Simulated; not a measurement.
# Ni3BCe, HSE06: a self-consistent calculation at fixed positions

Program: an electronic-structure code (development build), plane waves with its own PAW datasets. The cell is a known structure type with other elements put in, at an estimated volume. It was generated, and needn't be a real material.

## Input

Lengths are in Å, energies in eV and positions fractional. Keys for the starting density, mixing and convergence are left out.

```yaml
crystal:
  lattice:
    - [3.785075, 0.0, 0.0]
    - [0.0, 3.785075, 0.0]
    - [0.0, 0.0, 4.797565]
  atoms:
    - { symbol: Ni, position: [0.5, 0.5, 0.1201] }
    - { symbol: B, position: [0.5, 0.5, 0.68] }
    - { symbol: Ni, position: [0.0, 0.5, 0.5209] }
    - { symbol: Ni, position: [0.5, 0.0, 0.5209] }
    - { symbol: Ce, position: [0.0, 0.0, 0.0] }
kpoints:
  mp_grid: { grid: [3, 3, 2], shift: [0, 0, 0] }
magnetization:
  spin_polarized: false
scf:
  occupations: { method: fermi_dirac, width: 0.0111 }
hamiltonian:
  pseudopotentials: { kind: paw }
  xc: hse06
basis:
  ecutwfc: 420
```

## Result

The hybrid ran on the mesh above. Its free energy and density were then corrected to a 5×5×4 mesh, by adding the change that a PBE run showed between the two meshes.

- Free energy: -24248.8356 eV per cell, -4849.7671 eV per atom (its zero depends on the PAW datasets)
- Valence electrons: 69
- k-points at the start of the run: 6
- Spin: not polarised

Electrons near each atom are the smooth valence density's integral over a sphere (radii in Å: Ni 1.38, B 1.15, Ce 1.40). The spheres may overlap, only waves up to 11 Å⁻¹ are summed, and the values aren't ionic charges.

| Atom | Electrons |
|---|---|
| Ni 1 | 17.90 |
| B 2 | 2.90 |
| Ni 3 | 17.94 |
| Ni 4 | 17.94 |
| Ce 5 | 9.38 |

Long-wave Fourier components of the smooth valence density, as its integral over the cell times exp(-iG·r), in electrons:

| h k l | d, Å | Re | Im |
|---|---|---|---|
| 0 0 1 | 4.798 | -13.1 | -4.73 |
| 0 1 0 | 3.785 | -10.6 | 0.00 |
| 1 0 0 | 3.785 | -10.6 | 0.00 |
| 0 1 1 | 2.972 | -5.06 | 8.09 |
| 0 1 -1 | 2.972 | -5.06 | -8.09 |
| 1 0 1 | 2.972 | -5.06 | 8.09 |
| 1 0 -1 | 2.972 | -5.06 | -8.09 |
| 1 1 0 | 2.676 | -8.22 | 0.00 |
| 1 -1 0 | 2.676 | -8.22 | 0.00 |
| 0 0 2 | 2.399 | 26.2 | -18.9 |
| 1 1 1 | 2.337 | 34.2 | -10.5 |
| 1 1 -1 | 2.337 | 34.2 | 10.5 |
| 1 -1 1 | 2.337 | 34.2 | -10.5 |
| 1 -1 -1 | 2.337 | 34.2 | 10.5 |

This state isn't known to be the ground state.
